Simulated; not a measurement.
# Cu2Bi4O8, r2SCAN: a self-consistent calculation at fixed positions

Program: an electronic-structure code (development build), plane waves with its own PAW datasets. The cell is disordered. It was generated, and needn't be a real material.

## Input

Lengths are in Å, energies in eV and positions fractional. Keys for the starting density, mixing and convergence are left out.

```yaml
crystal:
  lattice:
    - [5.947331, -0.522171, -0.708261]
    - [1.230365, 5.974098, 0.151976]
    - [-0.108612, -0.887092, 5.777375]
  atoms:
    - { symbol: Cu, position: [0.981093, 0.536647, 0.469437] }
    - { symbol: Cu, position: [0.986031, 0.456843, 0.955999] }
    - { symbol: Bi, position: [0.465225, 0.483418, 0.404339] }
    - { symbol: Bi, position: [0.172412, 0.899933, 0.79226] }
    - { symbol: Bi, position: [0.963326, 0.949123, 0.249464] }
    - { symbol: Bi, position: [0.678723, 0.821838, 0.77762] }
    - { symbol: O, position: [0.361919, 0.551567, 0.956537] }
    - { symbol: O, position: [0.555679, 0.082064, 0.254986] }
    - { symbol: O, position: [0.693359, 0.658271, 0.161045] }
    - { symbol: O, position: [0.921766, 0.202189, 0.615081] }
    - { symbol: O, position: [0.578938, 0.21426, 0.694728] }
    - { symbol: O, position: [0.71337, 0.211843, 0.012415] }
    - { symbol: O, position: [0.360767, 0.894055, 0.432729] }
    - { symbol: O, position: [0.322821, 0.231292, 0.05815] }
kpoints:
  mp_grid: { grid: [3, 3, 3], shift: [0.0, 0.0, 0.0] }
magnetization:
  spin_polarized: false
scf:
  occupations: { method: tetrahedron }
  lower_state_search: "off"
hamiltonian:
  pseudopotentials: { kind: paw }
  xc: r2scan
basis:
  ecutwfc: 500
```

## Result

- Free energy: -67428.8669 eV per cell, -4816.3476 eV per atom (its zero depends on the PAW datasets)
- Valence electrons: 146
- k-points at the start of the run: 14
- Spin: not polarised

Electrons near each atom are the smooth valence density's integral over a sphere (radii in Å: Cu 1.40, Bi 1.40, O 0.95). The spheres may overlap, only waves up to 11 Å⁻¹ are summed, and the values aren't ionic charges.

| Atom | Electrons |
|---|---|
| Cu 1 | 18.21 |
| Cu 2 | 18.08 |
| Bi 3 | 12.52 |
| Bi 4 | 12.70 |
| Bi 5 | 12.62 |
| Bi 6 | 12.69 |
| O 7 | 5.37 |
| O 8 | 5.33 |
| O 9 | 5.46 |
| O 10 | 5.44 |
| O 11 | 5.33 |
| O 12 | 5.35 |
| O 13 | 5.47 |
| O 14 | 5.35 |

Long-wave Fourier components of the smooth valence density, as the integral over the cell of the density times exp(-iG·r), in electrons:

| h k l | d, Å | Re | Im |
|---|---|---|---|
| 0 1 0 | 6.023 | -13.5 | 5.71 |
| 1 0 0 | 5.939 | 17.1 | 8.20 |
| 0 0 1 | 5.764 | 2.70 | 1.64 |
| 1 1 0 | 4.451 | -11.1 | 2.99 |
| 0 1 -1 | 4.428 | 5.10 | -11.2 |
| 1 0 -1 | 4.382 | 1.59 | -2.81 |
| 1 -1 0 | 4.037 | -14.5 | -4.27 |
| 0 1 1 | 3.942 | -0.48 | -3.30 |
| 1 0 1 | 3.928 | 2.94 | 4.65 |
| 1 1 -1 | 3.848 | -14.8 | 2.59 |
| 1 -1 1 | 3.312 | -1.65 | -6.16 |
| 1 -1 -1 | 3.301 | 6.64 | 17.9 |
| 1 1 1 | 3.268 | 2.49 | -3.71 |
| 0 2 0 | 3.011 | 26.2 | 7.30 |

This state isn't known to be the ground state.
